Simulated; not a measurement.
# CuCoP2O7, r2SCAN: a self-consistent calculation at fixed positions

Program: an electronic-structure code (development build), plane waves with its own PAW datasets. The cell is strained, with displaced atoms. It was generated, and needn't be a real material.

## Input

Lengths are in Å, energies in eV and positions fractional. Keys for the starting density, mixing and convergence are left out.

```yaml
crystal:
  lattice:
    - [1.735752, -4.192958, 0.011469]
    - [2.659328, 2.088525, 4.147272]
    - [-2.710711, -2.141497, 4.221468]
  atoms:
    - { symbol: Cu, position: [0.735204, 0.906754, 0.531795] }
    - { symbol: Co, position: [0.728664, 0.289899, 0.910537] }
    - { symbol: P, position: [0.306528, 0.406714, 0.4285] }
    - { symbol: P, position: [0.121011, 0.822307, 0.021451] }
    - { symbol: O, position: [0.013939, 0.258789, 0.598995] }
    - { symbol: O, position: [0.472792, 0.260261, 0.244387] }
    - { symbol: O, position: [0.502601, 0.544029, 0.593951] }
    - { symbol: O, position: [0.227205, 0.519005, 0.160314] }
    - { symbol: O, position: [0.437589, 0.001276, 0.840581] }
    - { symbol: O, position: [0.943884, 0.658014, 0.884603] }
    - { symbol: O, position: [0.955083, 0.969809, 0.138338] }
kpoints:
  mp_grid: { grid: [4, 4, 4], shift: [0.5, 0.5, 0.0] }
magnetization:
  spin_polarized: false
scf:
  occupations: { method: fermi_dirac }
  lower_state_search: "off"
hamiltonian:
  pseudopotentials: { kind: paw }
  xc: r2scan
basis:
  ecutwfc: 500
```

## Result

- Free energy: -17257.7116 eV per cell, -1568.8829 eV per atom (its zero depends on the PAW datasets)
- Energy extrapolated to zero smearing: -17257.6123 eV per cell
- Valence electrons: 88
- k-points at the start of the run: 32
- Spin: not polarised

Electrons near each atom are the smooth valence density's integral over a sphere (radii in Å: Cu 1.40, Co 1.39, P 1.39, O 0.95). The spheres may overlap, only waves up to 11 Å⁻¹ are summed, and the values aren't ionic charges.

| Atom | Electrons |
|---|---|
| Cu 1 | 18.28 |
| Co 2 | 16.50 |
| P 3 | 9.49 |
| P 4 | 9.67 |
| O 5 | 5.99 |
| O 6 | 5.89 |
| O 7 | 5.84 |
| O 8 | 5.89 |
| O 9 | 5.83 |
| O 10 | 5.97 |
| O 11 | 6.11 |

Long-wave Fourier components of the smooth valence density, as its integral over the cell times exp(-iG·r), in electrons:

| h k l | d, Å | Re | Im |
|---|---|---|---|
| 0 0 1 | 5.219 | 1.00 | 9.76 |
| 0 1 0 | 5.125 | 5.71 | -7.16 |
| 1 0 0 | 4.368 | -1.74 | 20.9 |
| 0 1 1 | 4.184 | -7.02 | -7.74 |
| 1 0 1 | 3.774 | -7.94 | -5.94 |
| 1 -1 0 | 3.736 | 0.16 | 7.74 |
| 0 1 -1 | 3.289 | -8.33 | -11.3 |
| 1 -1 1 | 3.056 | -21.7 | -35.9 |
| 1 0 -1 | 3.042 | 18.7 | -3.58 |
| 1 1 0 | 3.025 | 3.48 | 18.2 |
| 1 1 1 | 3.022 | 27.6 | -5.06 |
| 1 -1 -1 | 3.020 | -23.2 | -14.8 |
| 0 0 2 | 2.610 | 14.3 | -2.18 |
| 0 1 2 | 2.585 | 15.4 | 3.11 |

This state isn't known to be the ground state.
